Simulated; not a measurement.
# B4P2Fe10, r2SCAN: a self-consistent calculation at fixed positions

Program: an electronic-structure code (development build), plane waves with its own PAW datasets. The cell is strained, with displaced atoms. It was generated, and needn't be a real material.

## Input

Lengths are in Å, energies in eV and positions fractional. Keys for the starting density, mixing and convergence are left out.

```yaml
crystal:
  lattice:
    - [0.071953, 5.762071, 0.007637]
    - [5.662354, 0.071953, 0.081606]
    - [2.790251, 2.909816, -5.228201]
  atoms:
    - { symbol: B, position: [0.865921, 0.374664, 0.006853] }
    - { symbol: B, position: [0.377863, 0.132936, 0.993481] }
    - { symbol: B, position: [0.120325, 0.617391, 0.997978] }
    - { symbol: B, position: [0.633492, 0.876561, 0.991871] }
    - { symbol: P, position: [0.259048, 0.252747, 0.501287] }
    - { symbol: P, position: [0.742736, 0.744536, 0.498646] }
    - { symbol: Fe, position: [0.999021, 0.003029, 0.004123] }
    - { symbol: Fe, position: [0.513606, 0.4986, 0.99858] }
    - { symbol: Fe, position: [0.808207, 0.311315, 0.72089] }
    - { symbol: Fe, position: [0.310141, 0.470698, 0.71468] }
    - { symbol: Fe, position: [0.462518, 0.967132, 0.727378] }
    - { symbol: Fe, position: [0.979673, 0.815956, 0.723456] }
    - { symbol: Fe, position: [0.70079, 0.533916, 0.277421] }
    - { symbol: Fe, position: [0.197611, 0.698281, 0.281673] }
    - { symbol: Fe, position: [0.025564, 0.193553, 0.282455] }
    - { symbol: Fe, position: [0.535209, 0.022723, 0.282547] }
kpoints:
  mp_grid: { grid: [4, 4, 4], shift: [0.0, 0.5, 0.0] }
magnetization:
  spin_polarized: false
scf:
  occupations: { method: methfessel_paxton, width: 0.0197 }
  lower_state_search: "off"
hamiltonian:
  pseudopotentials: { kind: paw }
  xc: r2scan
basis:
  ecutwfc: 500
```

## Result

- Free energy: -46998.6547 eV per cell, -2937.4159 eV per atom (its zero depends on the PAW datasets)
- Energy extrapolated to zero smearing: -46998.6547 eV per cell
- Valence electrons: 182
- k-points at the start of the run: 32
- Spin: not polarised

Electrons near each atom are the smooth valence density's integral over a sphere (radii in Å: B 1.15, P 1.39, Fe 1.40). The spheres may overlap, only waves up to 11 Å⁻¹ are summed, and the values aren't ionic charges.

| Atom | Electrons |
|---|---|
| B 1 | 2.96 |
| B 2 | 2.89 |
| B 3 | 2.91 |
| B 4 | 2.91 |
| P 5 | 4.99 |
| P 6 | 5.01 |
| Fe 7 | 16.18 |
| Fe 8 | 16.15 |
| Fe 9 | 15.94 |
| Fe 10 | 16.00 |
| Fe 11 | 15.98 |
| Fe 12 | 15.94 |
| Fe 13 | 16.05 |
| Fe 14 | 15.85 |
| Fe 15 | 15.87 |
| Fe 16 | 15.99 |

Long-wave Fourier components of the smooth valence density, as its integral over the cell times exp(-iG·r), in electrons:

| h k l | d, Å | Re | Im |
|---|---|---|---|
| 0 0 1 | 5.271 | 9.52 | 0.06 |
| 1 0 0 | 5.060 | 0.25 | 1.05 |
| 1 0 1 | 5.051 | 2.50 | 1.38 |
| 0 1 0 | 5.048 | 0.56 | 0.69 |
| 0 1 1 | 4.927 | 1.42 | -0.48 |
| 1 1 1 | 4.089 | 2.65 | 0.41 |
| 1 -1 0 | 3.987 | 2.40 | -0.81 |
| 1 1 0 | 3.266 | 22.2 | -3.09 |
| 1 -1 1 | 3.209 | 22.6 | -1.47 |
| 1 1 2 | 3.196 | 20.4 | -0.79 |
| 1 -1 -1 | 3.151 | 19.2 | -2.07 |
| 0 1 -1 | 3.025 | -0.27 | 0.07 |
| 1 0 -1 | 3.003 | -1.98 | 2.66 |
| 1 0 2 | 2.997 | -1.24 | 0.14 |

This state isn't known to be the ground state.
